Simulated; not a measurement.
# Be2Cu2, r2SCAN: a self-consistent calculation at fixed positions

Program: an electronic-structure code (development build), plane waves with its own PAW datasets. The cell is a crystal's, with a point defect. It was generated, and needn't be a real material.

## Input

Lengths are in Å, energies in eV and positions fractional. Keys for the starting density, mixing and convergence are left out.

```yaml
crystal:
  lattice:
    - [2.670379, -0.025157, -2.614994]
    - [-0.018954, 2.630631, 0.006203]
    - [2.655873, -0.012752, 2.600488]
  atoms:
    - { symbol: Be, position: [0.960118, 0.936249, 0.066482] }
    - { symbol: Cu, position: [0.440379, 0.931784, 0.489058] }
    - { symbol: Cu, position: [0.942126, 0.523269, 0.548907] }
    - { symbol: Be, position: [0.541768, 0.430006, 0.027852] }
kpoints:
  mp_grid: { grid: [5, 7, 5], shift: [0.0, 0.5, 0.5] }
magnetization:
  spin_polarized: false
scf:
  occupations: { method: fermi_dirac, width: 0.0583 }
  lower_state_search: "off"
hamiltonian:
  pseudopotentials: { kind: paw }
  xc: r2scan
basis:
  ecutwfc: 500
```

## Result

- Free energy: -13448.2901 eV per cell, -3362.0725 eV per atom (its zero depends on the PAW datasets)
- Energy extrapolated to zero smearing: -13448.2838 eV per cell
- Valence electrons: 42
- k-points at the start of the run: 88
- Spin: not polarised

Electrons near each atom are the smooth valence density's integral over a sphere (radii in Å: Be 1.31, Cu 1.40). The spheres may overlap, only waves up to 11 Å⁻¹ are summed, and the values aren't ionic charges.

| Atom | Electrons |
|---|---|
| Be 1 | 2.42 |
| Cu 2 | 19.39 |
| Cu 3 | 19.44 |
| Be 4 | 2.37 |

Long-wave Fourier components of the smooth valence density, as the integral over the cell of the density times exp(-iG·r), in electrons:

| h k l | d, Å | Re | Im |
|---|---|---|---|
| 1 0 0 | 3.736 | 0.07 | 0.35 |
| 0 0 1 | 3.716 | -29.1 | 3.13 |
| 1 0 1 | 2.663 | -1.26 | 5.29 |
| 0 1 0 | 2.630 | -1.09 | 7.69 |
| 1 0 -1 | 2.608 | 2.23 | -4.05 |
| 1 -1 0 | 2.165 | -22.3 | -5.34 |
| 0 1 -1 | 2.154 | 0.58 | -2.28 |
| 0 1 1 | 2.140 | 0.25 | -11.0 |
| 1 1 0 | 2.138 | -19.8 | -11.1 |
| 1 -1 1 | 1.885 | 21.3 | 2.35 |
| 2 0 0 | 1.868 | 15.8 | 14.4 |
| 1 1 1 | 1.858 | 17.4 | 7.19 |
| 0 0 2 | 1.858 | 19.2 | -4.65 |
| 1 -1 -1 | 1.856 | 17.8 | 6.47 |

This state isn't known to be the ground state.
